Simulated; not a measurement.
# Cs, PBE: a self-consistent calculation at fixed positions

Program: an electronic-structure code (development build), plane waves with its own PAW datasets. The system is an isolated atom, molecule or cluster in a periodic box.

## Input

Lengths are in Å, energies in eV and positions fractional. Keys for the starting density, mixing and convergence are left out.

```yaml
crystal:
  lattice:
    - [8.565501, 0.0, 0.0]
    - [0.0, 9.857483, 0.0]
    - [0.0, 0.0, 10.934567]
  atoms:
    - { symbol: Cs, position: [0.487277, 0.110329, 0.138629] }
kpoints:
  mp_grid: { grid: [1, 1, 1], shift: [0.0, 0.0, 0.0] }
magnetization:
  spin_polarized: false
scf:
  occupations: { method: fermi_dirac }
  lower_state_search: "off"
hamiltonian:
  pseudopotentials: { kind: paw }
  xc: pbe
basis:
  ecutwfc: 420
```

## Result

- Free energy: -5670.2869 eV per cell, -5670.2869 eV per atom (its zero depends on the PAW datasets)
- Energy extrapolated to zero smearing: -5670.2176 eV per cell
- Valence electrons: 9
- k-points at the start of the run: 1
- Spin: not polarised

Electrons near each atom are the smooth valence density's integral over a sphere (radii in Å: Cs 1.40). The spheres may overlap, only waves up to 11 Å⁻¹ are summed, and the values aren't ionic charges.

| Atom | Electrons |
|---|---|
| Cs 1 | 6.65 |

Long-wave Fourier components of the smooth valence density, as its integral over the cell times exp(-iG·r), in electrons:

| h k l | d, Å | Re | Im |
|---|---|---|---|
| 0 0 1 | 10.935 | 5.15 | -6.12 |
| 0 1 0 | 9.857 | 5.97 | -4.96 |
| 1 0 0 | 8.566 | -7.33 | -0.59 |
| 0 1 1 | 7.322 | 0.05 | -7.06 |
| 0 1 -1 | 7.322 | 6.95 | 1.25 |
| 1 0 1 | 6.743 | -4.75 | 4.80 |
| 1 0 -1 | 6.743 | -3.92 | -5.50 |
| 1 1 0 | 6.466 | -5.41 | 3.80 |
| 1 -1 0 | 6.466 | -4.73 | -4.62 |
| 1 1 1 | 5.566 | -0.53 | 6.09 |
| 1 1 -1 | 5.566 | -5.91 | -1.56 |
| 1 -1 1 | 5.566 | -6.08 | 0.60 |
| 1 -1 -1 | 5.566 | 0.45 | -6.09 |
| 0 0 2 | 5.467 | -1.04 | -6.02 |

This state isn't known to be the ground state.
